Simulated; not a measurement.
# HgAu2I4, PBE: a self-consistent calculation at fixed positions

Program: an electronic-structure code (development build), plane waves with its own PAW datasets. The cell is a known structure type with other elements put in, then strained and with its atoms displaced. It was generated, and needn't be a real material.

## Input

Lengths are in Å, energies in eV and positions fractional. Keys for the starting density, mixing and convergence are left out.

```yaml
crystal:
  lattice:
    - [-0.076705, 6.276254, -0.021331]
    - [6.155367, -0.076705, 0.069152]
    - [2.970184, 3.121104, -6.349515]
  atoms:
    - { symbol: Hg, position: [0.001518, 0.00048, 0.9906] }
    - { symbol: Au, position: [0.492704, 0.522364, 0.987865] }
    - { symbol: I, position: [0.353754, 0.387586, 0.748682] }
    - { symbol: I, position: [0.607801, 0.109207, 0.281069] }
    - { symbol: I, position: [0.878756, 0.864818, 0.744215] }
    - { symbol: I, position: [0.1379, 0.638617, 0.242361] }
    - { symbol: Au, position: [0.750294, 0.254017, 0.524436] }
kpoints:
  mp_grid: { grid: [3, 3, 3], shift: [0.0, 0.0, 0.0] }
magnetization:
  spin_polarized: false
scf:
  occupations: { method: fermi_dirac }
  lower_state_search: "off"
hamiltonian:
  pseudopotentials: { kind: paw }
  xc: pbe
basis:
  ecutwfc: 420
```

## Result

- Free energy: -70163.9219 eV per cell, -10023.4174 eV per atom (its zero depends on the PAW datasets)
- Energy extrapolated to zero smearing: -70163.9197 eV per cell
- Valence electrons: 126
- k-points at the start of the run: 14
- Spin: not polarised

Electrons near each atom are the smooth valence density's integral over a sphere (radii in Å: Hg 1.40, Au 1.40, I 1.40). The spheres may overlap, only waves up to 11 Å⁻¹ are summed, and the values aren't ionic charges.

| Atom | Electrons |
|---|---|
| Hg 1 | 18.65 |
| Au 2 | 17.88 |
| I 3 | 15.14 |
| I 4 | 15.07 |
| I 5 | 15.15 |
| I 6 | 15.13 |
| Au 7 | 17.83 |

Long-wave Fourier components of the smooth valence density, as its integral over the cell times exp(-iG·r), in electrons:

| h k l | d, Å | Re | Im |
|---|---|---|---|
| 0 0 1 | 6.372 | 15.0 | 5.13 |
| 1 0 1 | 5.644 | 0.10 | -16.5 |
| 1 0 0 | 5.615 | 0.58 | 12.0 |
| 0 1 0 | 5.589 | 0.98 | -10.8 |
| 0 1 1 | 5.494 | 1.42 | 16.8 |
| 1 -1 0 | 4.448 | 15.0 | 3.78 |
| 1 1 1 | 4.340 | 15.8 | -0.03 |
| 1 -1 1 | 3.683 | 40.7 | 49.0 |
| 1 -1 -1 | 3.613 | 43.7 | -42.9 |
| 1 1 0 | 3.606 | 39.6 | 44.1 |
| 1 1 2 | 3.569 | 39.3 | -47.8 |
| 0 1 -1 | 3.532 | -3.44 | 19.2 |
| 1 0 2 | 3.528 | 1.38 | 10.1 |
| 1 0 -1 | 3.507 | 4.97 | -18.3 |

This state isn't known to be the ground state.
